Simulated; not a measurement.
# BCN2H7, PBE: a self-consistent calculation at fixed positions

Program: an electronic-structure code (development build), plane waves with its own PAW datasets. The system is an isolated atom, molecule or cluster in a periodic box.

## Input

Lengths are in Å, energies in eV and positions fractional. Keys for the starting density, mixing and convergence are left out.

```yaml
crystal:
  lattice:
    - [11.663536, 0.0, 0.0]
    - [0.0, 10.256468, 0.0]
    - [0.0, 0.0, 10.31816]
  atoms:
    - { symbol: B, position: [0.443654685, 0.443160253, 0.436918419] }
    - { symbol: C, position: [0.543410106, 0.559276039, 0.456669265] }
    - { symbol: "N", position: [0.617809877, 0.518206469, 0.571288921] }
    - { symbol: "N", position: [0.322078394, 0.444782081, 0.502789108] }
    - { symbol: H, position: [0.465675713, 0.361987207, 0.359822892] }
    - { symbol: H, position: [0.496662791, 0.638012793, 0.475898486] }
    - { symbol: H, position: [0.583955917, 0.56649004, 0.368062468] }
    - { symbol: H, position: [0.565058347, 0.524095572, 0.640177108] }
    - { symbol: H, position: [0.681682282, 0.569787507, 0.572157268] }
    - { symbol: H, position: [0.343038791, 0.386536393, 0.587913104] }
    - { symbol: H, position: [0.318317718, 0.545436185, 0.526885208] }
kpoints:
  mp_grid: { grid: [1, 1, 1], shift: [0.0, 0.0, 0.0] }
magnetization:
  spin_polarized: false
scf:
  occupations: { method: gaussian, width: 0.0822 }
  lower_state_search: "off"
hamiltonian:
  pseudopotentials: { kind: paw }
  xc: pbe
basis:
  ecutwfc: 420
```

## Result

- Free energy: -1285.7335 eV per cell, -116.8849 eV per atom (its zero depends on the PAW datasets)
- Energy extrapolated to zero smearing: -1285.7335 eV per cell
- Valence electrons: 24
- k-points at the start of the run: 1
- Spin: not polarised

Electrons near each atom are the smooth valence density's integral over a sphere (radii in Å: B 1.15, C 1.06, N 1.02, H 0.66). The spheres may overlap, only waves up to 11 Å⁻¹ are summed, and the values aren't ionic charges.

| Atom | Electrons |
|---|---|
| B 1 | 3.30 |
| C 2 | 4.69 |
| N 3 | 5.57 |
| N 4 | 5.22 |
| H 5 | 0.81 |
| H 6 | 1.02 |
| H 7 | 0.95 |
| H 8 | 1.12 |
| H 9 | 1.18 |
| H 10 | 0.82 |
| H 11 | 0.89 |

Long-wave Fourier components of the smooth valence density, as its integral over the cell times exp(-iG·r), in electrons:

| h k l | d, Å | Re | Im |
|---|---|---|---|
| 1 0 0 | 11.664 | -17.0 | -1.15 |
| 0 0 1 | 10.318 | -20.9 | 0.17 |
| 0 1 0 | 10.257 | -21.1 | -0.32 |
| 1 0 1 | 7.728 | 13.2 | 2.28 |
| 1 0 -1 | 7.728 | 16.0 | 0.82 |
| 1 1 0 | 7.702 | 11.3 | 0.23 |
| 1 -1 0 | 7.702 | 18.3 | 1.21 |
| 0 1 1 | 7.274 | 18.0 | -0.40 |
| 0 1 -1 | 7.274 | 18.9 | 0.72 |
| 1 1 1 | 6.172 | -8.01 | -0.82 |
| 1 1 -1 | 6.172 | -11.5 | -0.24 |
| 1 -1 1 | 6.172 | -14.9 | -2.01 |
| 1 -1 -1 | 6.172 | -16.8 | -1.50 |
| 2 0 0 | 5.832 | 3.56 | -1.68 |

This state isn't known to be the ground state.
